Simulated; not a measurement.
# Yb2Cu2Ga6, PBE: a self-consistent calculation at fixed positions

Program: an electronic-structure code (development build), plane waves with its own PAW datasets. The cell is strained, with displaced atoms. It was generated, and needn't be a real material.

## Input

Lengths are in Å, energies in eV and positions fractional. Keys for the starting density, mixing and convergence are left out.

```yaml
crystal:
  lattice:
    - [0.008889, 4.06835, -0.003861]
    - [5.717434, -2.021693, 0.008204]
    - [2.888508, 0.013532, -7.592443]
  atoms:
    - { symbol: Yb, position: [0.092455, 0.04644, 0.457172] }
    - { symbol: Yb, position: [0.047933, 0.012791, 0.967675] }
    - { symbol: Cu, position: [0.397787, 0.804073, 0.770978] }
    - { symbol: Cu, position: [0.622118, 0.234763, 0.20125] }
    - { symbol: Ga, position: [0.746781, 0.461884, 0.897937] }
    - { symbol: Ga, position: [0.26566, 0.551483, 0.080346] }
    - { symbol: Ga, position: [0.225642, 0.497873, 0.621115] }
    - { symbol: Ga, position: [0.762185, 0.522371, 0.359673] }
    - { symbol: Ga, position: [0.386167, 0.757558, 0.319123] }
    - { symbol: Ga, position: [0.565773, 0.245475, 0.643882] }
kpoints:
  mp_grid: { grid: [5, 4, 3], shift: [0.5, 0.5, 0.0] }
magnetization:
  spin_polarized: false
scf:
  occupations: { method: fermi_dirac }
  lower_state_search: "off"
hamiltonian:
  pseudopotentials: { kind: paw }
  xc: pbe
basis:
  ecutwfc: 420
```

## Result

- Free energy: -63540.5463 eV per cell, -6354.0546 eV per atom (its zero depends on the PAW datasets)
- Energy extrapolated to zero smearing: -63540.4102 eV per cell
- Valence electrons: 164
- k-points at the start of the run: 30
- Spin: not polarised

Electrons near each atom are the smooth valence density's integral over a sphere (radii in Å: Yb 1.40, Cu 1.40, Ga 1.40). The spheres may overlap, only waves up to 11 Å⁻¹ are summed, and the values aren't ionic charges.

| Atom | Electrons |
|---|---|
| Yb 1 | 22.10 |
| Yb 2 | 22.01 |
| Cu 3 | 18.72 |
| Cu 4 | 18.79 |
| Ga 5 | 12.11 |
| Ga 6 | 12.20 |
| Ga 7 | 12.34 |
| Ga 8 | 12.43 |
| Ga 9 | 12.43 |
| Ga 10 | 12.51 |

Long-wave Fourier components of the smooth valence density, as its integral over the cell times exp(-iG·r), in electrons:

| h k l | d, Å | Re | Im |
|---|---|---|---|
| 0 0 1 | 7.596 | -0.58 | -1.81 |
| 0 1 1 | 5.359 | -11.0 | 5.71 |
| 0 1 0 | 5.350 | 4.57 | -6.24 |
| 1 0 0 | 3.807 | -7.16 | -16.7 |
| 1 -1 0 | 3.798 | -6.33 | -12.9 |
| 0 0 2 | 3.798 | 2.27 | 10.7 |
| 0 1 2 | 3.797 | -5.05 | 5.06 |
| 0 1 -1 | 3.787 | 8.90 | 0.84 |
| 1 0 1 | 3.592 | 16.3 | 5.01 |
| 1 -1 -1 | 3.580 | 6.96 | 2.98 |
| 1 0 -1 | 3.241 | -9.05 | 8.11 |
| 1 -1 1 | 3.240 | -11.2 | 0.20 |
| 1 0 2 | 2.879 | 39.3 | 5.34 |
| 1 -1 -2 | 2.870 | 34.0 | -22.9 |

This state isn't known to be the ground state.
